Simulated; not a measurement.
# Fe2O2, PBE: a self-consistent calculation at fixed positions

Program: an electronic-structure code (development build), plane waves with its own PAW datasets. The cell is a known structure type with other elements put in, at an estimated volume. It was generated, and needn't be a real material.

## Input

Lengths are in Å, energies in eV and positions fractional. Keys for the starting density, mixing and convergence are left out.

```yaml
crystal:
  lattice:
    - [4.32068775, 2.16034388, 2.16034388]
    - [2.16034388, 4.32068775, 2.16034388]
    - [2.16034388, 2.16034388, 4.32068775]
  atoms:
    - { symbol: Fe, position: [0.0, 0.0, 0.0], spin: 4.0 }
    - { symbol: Fe, position: [0.5, 0.5, 0.5], spin: 4.0 }
    - { symbol: O, position: [0.25, 0.25, 0.25] }
    - { symbol: O, position: [0.75, 0.75, 0.75] }
kpoints:
  mp_grid: { grid: [7, 7, 7], shift: [0.0, 0.0, 0.0] }
magnetization:
  spin_polarized: true
scf:
  occupations: { method: fermi_dirac, width: 0.0158 }
hamiltonian:
  pseudopotentials: { kind: paw }
  xc: pbe
basis:
  ecutwfc: 420
```

## Result

- Free energy: -10094.2346 eV per cell, -2523.5586 eV per atom (its zero depends on the PAW datasets)
- Energy extrapolated to zero smearing: -10094.2333 eV per cell
- Valence electrons: 44
- k-points at the start of the run: 44
- Spin: collinear
- Total spin moment of the cell: about 8.0 μB

Electrons near each atom are the smooth valence density's integral over a sphere (radii in Å: Fe 1.40, O 0.95). The spheres may overlap, only waves up to 11 Å⁻¹ are summed, and the values aren't ionic charges. The spin moments are the program's own, from other spheres that don't overlap.

| Atom | Electrons | Spin moment, μB |
|---|---|---|
| Fe 1 | 15.45 | 3.45 |
| Fe 2 | 15.45 | 3.45 |
| O 3 | 5.70 | 0.32 |
| O 4 | 5.70 | 0.32 |

Long-wave Fourier components of the smooth valence density, as its integral over the cell times exp(-iG·r), in electrons:

| h k l | d, Å | Re | Im |
|---|---|---|---|
| 2 2 2 | 2.495 | 12.5 | 0.00 |
| 0 1 1 | 2.495 | 12.5 | 0.00 |
| 1 0 1 | 2.495 | 12.5 | 0.00 |
| 1 1 0 | 2.495 | 12.5 | 0.00 |
| 1 2 1 | 2.160 | 24.7 | 0.00 |
| 2 1 1 | 2.160 | 24.7 | 0.00 |
| 1 1 2 | 2.160 | 24.7 | 0.00 |
| 3 2 3 | 1.528 | 16.1 | 0.00 |
| 2 3 3 | 1.528 | 16.1 | 0.00 |
| 3 3 2 | 1.528 | 16.1 | 0.00 |
| 0 1 -1 | 1.528 | 16.1 | 0.00 |
| 1 0 -1 | 1.528 | 16.1 | 0.00 |
| 1 -1 0 | 1.528 | 16.1 | 0.00 |
| 3 3 4 | 1.303 | 7.03 | 0.00 |

This state isn't known to be the ground state.
